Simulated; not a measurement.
# Nb2Gd2I2, r2SCAN: a self-consistent calculation at fixed positions

Program: an electronic-structure code (development build), plane waves with its own PAW datasets. The cell is a known structure type with other elements put in, at an estimated volume. It was generated, and needn't be a real material.

## Input

Lengths are in Å, energies in eV and positions fractional. Keys for the starting density, mixing and convergence are left out.

```yaml
crystal:
  lattice:
    - [4.234174, 0.0, 0.0]
    - [0.0, 4.234174, 0.0]
    - [0.0, 0.0, 8.958845]
  atoms:
    - { symbol: Nb, position: [0.0, 0.0, 0.0] }
    - { symbol: Nb, position: [0.5, 0.5, 0.0] }
    - { symbol: Gd, position: [0.0, 0.5, 0.28294] }
    - { symbol: Gd, position: [0.5, 0.0, 0.71706] }
    - { symbol: I, position: [0.0, 0.5, 0.6271] }
    - { symbol: I, position: [0.5, 0.0, 0.3729] }
kpoints:
  mp_grid: { grid: [4, 4, 2], shift: [0.0, 0.0, 0.5] }
magnetization:
  spin_polarized: false
scf:
  occupations: { method: fermi_dirac }
  lower_state_search: "off"
hamiltonian:
  pseudopotentials: { kind: paw }
  xc: r2scan
basis:
  ecutwfc: 500
```

## Result

- Free energy: -42858.8193 eV per cell, -7143.1365 eV per atom (its zero depends on the PAW datasets)
- Energy extrapolated to zero smearing: -42858.4798 eV per cell
- Valence electrons: 96
- k-points at the start of the run: 6
- Spin: not polarised

Electrons near each atom are the smooth valence density's integral over a sphere (radii in Å: Nb 1.40, Gd 1.40, I 1.40). The spheres may overlap, only waves up to 11 Å⁻¹ are summed, and the values aren't ionic charges.

| Atom | Electrons |
|---|---|
| Nb 1 | 11.19 |
| Nb 2 | 11.19 |
| Gd 3 | 15.91 |
| Gd 4 | 15.91 |
| I 5 | 15.23 |
| I 6 | 15.23 |

Long-wave Fourier components of the smooth valence density, as its integral over the cell times exp(-iG·r), in electrons:

| h k l | d, Å | Re | Im |
|---|---|---|---|
| 0 0 1 | 8.959 | -4.94 | 0.00 |
| 0 0 2 | 4.479 | -6.73 | 0.00 |
| 0 1 1 | 3.828 | 0.00 | 7.30 |
| 0 1 -1 | 3.828 | 0.00 | -7.30 |
| 1 0 1 | 3.828 | 0.00 | -7.30 |
| 1 0 -1 | 3.828 | 0.00 | 7.30 |
| 0 1 2 | 3.077 | 0.00 | 12.1 |
| 0 1 -2 | 3.077 | 0.00 | -12.1 |
| 1 0 2 | 3.077 | 0.00 | -12.1 |
| 1 0 -2 | 3.077 | 0.00 | 12.1 |
| 1 1 0 | 2.994 | -27.8 | 0.00 |
| 1 -1 0 | 2.994 | -27.8 | 0.00 |
| 0 0 3 | 2.986 | 40.3 | 0.00 |
| 1 1 1 | 2.840 | 30.2 | 0.00 |

A later search on this cell and these settings reached a state 234 meV per atom lower, so the state above isn't the ground state.
